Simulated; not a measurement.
# I2Cs2Cl4, PBE: a self-consistent calculation at fixed positions

Program: an electronic-structure code (development build), plane waves with its own PAW datasets. The cell is a slab in vacuum. It was generated, and needn't be a real material.

## Input

Lengths are in Å, energies in eV and positions fractional. Keys for the starting density, mixing and convergence are left out.

```yaml
crystal:
  lattice:
    - [5.564794, 0.0, 0.0]
    - [-1.885863, -8.333643, 0.0]
    - [0.0, 0.0, 18.472236]
  atoms:
    - { symbol: I, position: [0.242528, 0.239847, 0.093405] }
    - { symbol: I, position: [0.77341, 0.757826, 0.259768] }
    - { symbol: Cs, position: [0.265074, 0.728315, 0.078097] }
    - { symbol: Cs, position: [0.76335, 0.275076, 0.256283] }
    - { symbol: Cl, position: [0.825988, 0.04237, 0.091776] }
    - { symbol: Cl, position: [0.3646, 0.525899, 0.25859] }
    - { symbol: Cl, position: [0.64989, 0.420841, 0.088553] }
    - { symbol: Cl, position: [0.133413, 0.930158, 0.271678] }
kpoints:
  mp_grid: { grid: [4, 2, 1], shift: [0.5, 0.5, 0.0] }
magnetization:
  spin_polarized: false
scf:
  occupations: { method: fermi_dirac }
  lower_state_search: "off"
hamiltonian:
  pseudopotentials: { kind: paw }
  xc: pbe
basis:
  ecutwfc: 420
```

## Result

- Free energy: -30693.1942 eV per cell, -3836.6493 eV per atom (its zero depends on the PAW datasets)
- Energy extrapolated to zero smearing: -30693.1942 eV per cell
- Valence electrons: 80
- k-points at the start of the run: 4
- Spin: not polarised

Electrons near each atom are the smooth valence density's integral over a sphere (radii in Å: I 1.40, Cs 1.40, Cl 1.28). The spheres may overlap, only waves up to 11 Å⁻¹ are summed, and the values aren't ionic charges.

| Atom | Electrons |
|---|---|
| I 1 | 15.03 |
| I 2 | 15.17 |
| Cs 3 | 6.66 |
| Cs 4 | 6.68 |
| Cl 5 | 6.18 |
| Cl 6 | 6.20 |
| Cl 7 | 6.21 |
| Cl 8 | 6.33 |

Long-wave Fourier components of the smooth valence density, as its integral over the cell times exp(-iG·r), in electrons:

| h k l | d, Å | Re | Im |
|---|---|---|---|
| 0 0 1 | 18.472 | 30.5 | -59.9 |
| 0 0 2 | 9.236 | -20.4 | -28.0 |
| 0 1 0 | 8.334 | -0.47 | -1.02 |
| 0 1 1 | 7.596 | 4.33 | -11.2 |
| 0 1 -1 | 7.596 | -4.39 | -12.4 |
| 0 1 2 | 6.187 | -13.3 | -15.5 |
| 0 1 -2 | 6.187 | 15.3 | -15.7 |
| 0 0 3 | 6.157 | 3.14 | -0.43 |
| 1 0 0 | 5.428 | 1.92 | 1.07 |
| 1 0 1 | 5.207 | 4.86 | -11.1 |
| 1 0 -1 | 5.207 | -6.92 | -6.62 |
| 1 -1 0 | 5.091 | 22.7 | -1.21 |
| 0 1 3 | 4.952 | -22.0 | 4.81 |
| 0 1 -3 | 4.952 | 23.0 | 8.14 |

This state isn't known to be the ground state.
